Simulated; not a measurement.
# F8Na2Au2, PBE: a self-consistent calculation at fixed positions

Program: an electronic-structure code (development build), plane waves with its own PAW datasets. The cell is disordered. It was generated, and needn't be a real material.

## Input

Lengths are in Å, energies in eV and positions fractional. Keys for the starting density, mixing and convergence are left out.

```yaml
crystal:
  lattice:
    - [5.176578, -0.558465, 3.705689]
    - [0.714806, 5.704865, -0.31405]
    - [-1.367373, -0.570383, 5.417706]
  atoms:
    - { symbol: F, position: [0.723289, 0.2222, 0.647] }
    - { symbol: F, position: [0.203102, 0.616997, 0.86011] }
    - { symbol: F, position: [0.165253, 0.433485, 0.121722] }
    - { symbol: F, position: [0.915768, 0.550581, 0.850004] }
    - { symbol: F, position: [0.616468, 0.466191, 0.948529] }
    - { symbol: F, position: [0.495357, 0.091137, 0.505083] }
    - { symbol: F, position: [0.417803, 0.257389, 0.868082] }
    - { symbol: F, position: [0.542753, 0.479856, 0.652431] }
    - { symbol: Na, position: [0.872745, 0.806973, 0.315191] }
    - { symbol: Na, position: [0.050933, 0.099795, 0.795216] }
    - { symbol: Au, position: [0.362439, 0.642173, 0.395197] }
    - { symbol: Au, position: [0.534215, 0.874969, 0.921875] }
kpoints:
  mp_grid: { grid: [3, 3, 4], shift: [0.0, 0.5, 0.5] }
magnetization:
  spin_polarized: false
scf:
  occupations: { method: fermi_dirac }
  lower_state_search: "off"
hamiltonian:
  pseudopotentials: { kind: paw }
  xc: pbe
basis:
  ecutwfc: 420
```

## Result

- Free energy: -35717.7065 eV per cell, -2976.4755 eV per atom (its zero depends on the PAW datasets)
- Energy extrapolated to zero smearing: -35717.5366 eV per cell
- Valence electrons: 112
- k-points at the start of the run: 18
- Spin: not polarised

Electrons near each atom are the smooth valence density's integral over a sphere (radii in Å: F 0.96, Na 1.40, Au 1.40). The spheres may overlap, only waves up to 11 Å⁻¹ are summed, and the values aren't ionic charges.

| Atom | Electrons |
|---|---|
| F 1 | 6.56 |
| F 2 | 6.53 |
| F 3 | 6.55 |
| F 4 | 6.50 |
| F 5 | 6.53 |
| F 6 | 6.54 |
| F 7 | 6.51 |
| F 8 | 6.56 |
| Na 9 | 8.12 |
| Na 10 | 8.11 |
| Au 11 | 17.46 |
| Au 12 | 17.48 |

Long-wave Fourier components of the smooth valence density, as the integral over the cell of the density times exp(-iG·r), in electrons:

| h k l | d, Å | Re | Im |
|---|---|---|---|
| 1 0 0 | 5.926 | -27.5 | -5.27 |
| 0 1 0 | 5.652 | -13.1 | 12.0 |
| 0 0 1 | 5.120 | 9.27 | 21.1 |
| 1 0 1 | 4.882 | -4.88 | -6.07 |
| 0 1 -1 | 4.215 | -18.2 | -3.17 |
| 1 1 0 | 4.207 | 3.91 | 6.90 |
| 1 -1 0 | 3.981 | -5.67 | 14.2 |
| 1 -1 1 | 3.972 | 10.2 | -3.42 |
| 0 1 1 | 3.479 | 13.3 | 3.16 |
| 1 1 1 | 3.468 | -11.7 | -5.29 |
| 1 0 -1 | 3.310 | 10.7 | 5.52 |
| 2 0 1 | 3.120 | 23.6 | -5.75 |
| 1 1 -1 | 3.070 | -29.0 | -10.3 |
| 2 0 0 | 2.963 | 17.5 | 1.40 |

This state isn't known to be the ground state.
